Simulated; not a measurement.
# YSi2Ru3, PBE0: a self-consistent calculation at fixed positions

Program: an electronic-structure code (development build), plane waves with its own PAW datasets. The cell is a known structure type with other elements put in, at an estimated volume. It was generated, and needn't be a real material.

## Input

Lengths are in Å, energies in eV and positions fractional. Keys for the starting density, mixing and convergence are left out.

```yaml
crystal:
  lattice:
    - [5.81844309, 0.0, 0.0]
    - [-2.90922204, 5.03892488, 0.0]
    - [0.0, 0.0, 3.21442208]
  atoms:
    - { symbol: "Y", position: [0.0, 0.0, 0.0], spin: 0.0 }
    - { symbol: Si, position: [0.3333, 0.6667, 0.0], spin: 0.0 }
    - { symbol: Si, position: [0.6666, 0.3333, 0.0], spin: 0.0 }
    - { symbol: Ru, position: [0.5, 0.0, 0.5], spin: 2.0 }
    - { symbol: Ru, position: [0.5, 0.5, 0.5], spin: 2.0 }
    - { symbol: Ru, position: [0.0, 0.5, 0.5], spin: 2.0 }
kpoints:
  mp_grid: { grid: [2, 2, 3], shift: [0, 0, 0] }
magnetization:
  spin_polarized: true
scf:
  occupations: { method: fermi_dirac }
hamiltonian:
  pseudopotentials: { kind: paw }
  xc: pbe0
basis:
  ecutwfc: 420
```

## Result

The hybrid ran on the mesh above. Its free energy and density were then corrected to a 4×4×6 mesh, by adding the change that a PBE run showed between the two meshes.

- Free energy: -22768.2829 eV per cell, -3794.7138 eV per atom (its zero depends on the PAW datasets)
- Valence electrons: 67
- k-points at the start of the run: 6
- Spin: collinear, with every site's spin moment under 0.01 μB

Electrons near each atom are the smooth valence density's integral over a sphere (radii in Å: Y 1.40, Si 1.40, Ru 1.40). The spheres may overlap, only waves up to 11 Å⁻¹ are summed, and the values aren't ionic charges.

| Atom | Electrons |
|---|---|
| Y 1 | 8.72 |
| Si 2 | 4.44 |
| Si 3 | 4.44 |
| Ru 4 | 15.58 |
| Ru 5 | 15.58 |
| Ru 6 | 15.58 |

Long-wave Fourier components of the smooth valence density, as its integral over the cell times exp(-iG·r), in electrons:

| h k l | d, Å | Re | Im |
|---|---|---|---|
| 0 1 0 | 5.039 | -7.78 | 0.00 |
| 1 0 0 | 5.039 | -7.78 | 0.00 |
| 1 -1 0 | 5.039 | -7.78 | 0.00 |
| 0 0 1 | 3.214 | -22.8 | 0.00 |
| 1 1 0 | 2.909 | -2.67 | 0.00 |
| 1 -2 0 | 2.909 | -2.67 | 0.00 |
| 2 -1 0 | 2.909 | -2.67 | 0.00 |
| 0 1 1 | 2.710 | 12.6 | 0.00 |
| 0 1 -1 | 2.710 | 12.6 | 0.00 |
| 1 0 1 | 2.710 | 12.6 | 0.00 |
| 1 0 -1 | 2.710 | 12.6 | 0.00 |
| 1 -1 1 | 2.710 | 12.6 | 0.00 |
| 1 -1 -1 | 2.710 | 12.6 | 0.00 |
| 0 2 0 | 2.519 | 27.5 | 0.00 |

This state isn't known to be the ground state.
